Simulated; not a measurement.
# Ge2Cd2S8Li4, PBE: a self-consistent calculation at fixed positions

Program: an electronic-structure code (development build), plane waves with its own PAW datasets. The cell is a known structure type with other elements put in, then strained and with its atoms displaced. It was generated, and needn't be a real material.

## Input

Lengths are in Å, energies in eV and positions fractional. Keys for the starting density, mixing and convergence are left out.

```yaml
crystal:
  lattice:
    - [6.532393, -0.001808, -0.004804]
    - [-0.001899, 6.871271, -0.000731]
    - [-0.106631, -0.00085, 8.237251]
  atoms:
    - { symbol: Ge, position: [0.839902, 0.286358, 0.040329] }
    - { symbol: Ge, position: [0.253772, 0.679138, 0.51958] }
    - { symbol: Cd, position: [0.319641, 0.193996, 0.760903] }
    - { symbol: Cd, position: [0.849249, 0.823443, 0.257983] }
    - { symbol: S, position: [0.176058, 0.335275, 0.001804] }
    - { symbol: S, position: [0.679503, 0.683631, 0.501424] }
    - { symbol: S, position: [0.68715, 0.175947, 0.793826] }
    - { symbol: S, position: [0.144169, 0.819882, 0.258177] }
    - { symbol: S, position: [0.661546, 0.644498, 0.029624] }
    - { symbol: S, position: [0.208826, 0.35736, 0.544616] }
    - { symbol: S, position: [0.698759, 0.168637, 0.250967] }
    - { symbol: S, position: [0.188895, 0.844777, 0.758942] }
    - { symbol: Li, position: [0.304937, 0.201651, 0.263096] }
    - { symbol: Li, position: [0.826168, 0.806062, 0.777493] }
    - { symbol: Li, position: [0.295943, 0.6691, 0.954928] }
    - { symbol: Li, position: [0.778594, 0.336526, 0.504321] }
kpoints:
  mp_grid: { grid: [3, 3, 3], shift: [0.0, 0.5, 0.5] }
magnetization:
  spin_polarized: false
scf:
  occupations: { method: fermi_dirac }
  lower_state_search: "off"
hamiltonian:
  pseudopotentials: { kind: paw }
  xc: pbe
basis:
  ecutwfc: 420
```

## Result

- Free energy: -33142.0004 eV per cell, -2071.3750 eV per atom (its zero depends on the PAW datasets)
- Energy extrapolated to zero smearing: -33141.9941 eV per cell
- Valence electrons: 128
- k-points at the start of the run: 14
- Spin: not polarised

Electrons near each atom are the smooth valence density's integral over a sphere (radii in Å: Ge 1.40, Cd 1.40, S 1.32, Li 1.40). The spheres may overlap, only waves up to 11 Å⁻¹ are summed, and the values aren't ionic charges.

| Atom | Electrons |
|---|---|
| Ge 1 | 13.04 |
| Ge 2 | 12.80 |
| Cd 3 | 19.04 |
| Cd 4 | 19.37 |
| S 5 | 5.41 |
| S 6 | 5.22 |
| S 7 | 5.32 |
| S 8 | 5.88 |
| S 9 | 5.22 |
| S 10 | 5.50 |
| S 11 | 5.44 |
| S 12 | 5.38 |
| Li 13 | 2.54 |
| Li 14 | 2.66 |
| Li 15 | 2.97 |
| Li 16 | 2.61 |

Long-wave Fourier components of the smooth valence density, as the integral over the cell of the density times exp(-iG·r), in electrons:

| h k l | d, Å | Re | Im |
|---|---|---|---|
| 0 0 1 | 8.237 | 1.80 | -0.59 |
| 0 1 0 | 6.871 | 3.79 | -1.34 |
| 1 0 0 | 6.532 | 9.41 | -3.16 |
| 0 1 -1 | 5.277 | -21.5 | -19.8 |
| 0 1 1 | 5.276 | 27.0 | -23.3 |
| 1 0 -1 | 5.152 | -27.7 | 34.5 |
| 1 0 1 | 5.084 | 36.7 | -1.00 |
| 1 -1 0 | 4.736 | 8.06 | -5.79 |
| 1 1 0 | 4.733 | -3.99 | 14.5 |
| 1 -1 -1 | 4.123 | -7.79 | 3.63 |
| 1 1 -1 | 4.122 | -10.7 | -3.00 |
| 0 0 2 | 4.119 | -11.7 | -2.90 |
| 1 -1 1 | 4.088 | 5.83 | -3.57 |
| 1 1 1 | 4.086 | 7.63 | -20.3 |

This state isn't known to be the ground state.
